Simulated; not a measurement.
# V2C2Mn3HN, r2SCAN: a self-consistent calculation at fixed positions

Program: an electronic-structure code (development build), plane waves with its own PAW datasets. The cell is a stack of two films. It was generated, and needn't be a real material.

## Input

Lengths are in Å, energies in eV and positions fractional. Keys for the starting density, mixing and convergence are left out.

```yaml
crystal:
  lattice:
    - [3.334099, 0.00335, 0.007712]
    - [-0.00335, -3.364383, 0.012873]
    - [0.019078, -0.031846, 8.254006]
  atoms:
    - { symbol: V, position: [0.984816, 0.515731, 0.103424] }
    - { symbol: V, position: [0.445385, 0.957732, 0.308063] }
    - { symbol: C, position: [0.415889, 0.03551, 0.0892] }
    - { symbol: C, position: [0.928496, 0.487746, 0.305537] }
    - { symbol: Mn, position: [0.854428, 0.734266, 0.575633] }
    - { symbol: Mn, position: [0.355299, 0.733364, 0.86401] }
    - { symbol: Mn, position: [0.336249, 0.229134, 0.553167] }
    - { symbol: H, position: [0.882654, 0.245117, 0.846562] }
    - { symbol: "N", position: [0.350133, 0.749227, 0.572081] }
kpoints:
  mp_grid: { grid: [5, 5, 2], shift: [0.5, 0.5, 0.0] }
magnetization:
  spin_polarized: false
scf:
  occupations: { method: fermi_dirac }
  lower_state_search: "off"
hamiltonian:
  pseudopotentials: { kind: paw }
  xc: r2scan
basis:
  ecutwfc: 500
```

## Result

- Free energy: -18442.2973 eV per cell, -2049.1441 eV per atom (its zero depends on the PAW datasets)
- Energy extrapolated to zero smearing: -18442.1401 eV per cell
- Valence electrons: 85
- k-points at the start of the run: 26
- Spin: not polarised

Electrons near each atom are the smooth valence density's integral over a sphere (radii in Å: V 1.40, C 1.06, Mn 1.40, H 0.66, N 1.02). The spheres may overlap, only waves up to 11 Å⁻¹ are summed, and the values aren't ionic charges.

| Atom | Electrons |
|---|---|
| V 1 | 12.92 |
| V 2 | 12.80 |
| C 3 | 3.84 |
| C 4 | 3.99 |
| Mn 5 | 16.53 |
| Mn 6 | 14.28 |
| Mn 7 | 16.56 |
| H 8 | 0.51 |
| N 9 | 5.93 |

Long-wave Fourier components of the smooth valence density, as its integral over the cell times exp(-iG·r), in electrons:

| h k l | d, Å | Re | Im |
|---|---|---|---|
| 0 0 1 | 8.254 | -13.2 | 0.55 |
| 0 0 2 | 4.127 | 11.4 | -11.7 |
| 0 1 0 | 3.364 | -1.05 | 16.4 |
| 1 0 0 | 3.334 | -6.70 | -14.2 |
| 0 1 1 | 3.124 | -16.1 | 1.25 |
| 0 1 -1 | 3.107 | 0.15 | 5.99 |
| 1 0 1 | 3.096 | 8.65 | -4.22 |
| 1 0 -1 | 3.086 | -0.08 | 1.28 |
| 0 0 3 | 2.751 | -10.8 | 22.3 |
| 0 1 2 | 2.618 | -9.82 | 5.49 |
| 1 0 2 | 2.599 | 11.2 | -16.5 |
| 0 1 -2 | 2.598 | 1.15 | -10.4 |
| 1 0 -2 | 2.588 | -2.97 | 13.0 |
| 1 -1 0 | 2.371 | -12.0 | -7.12 |

This state isn't known to be the ground state.
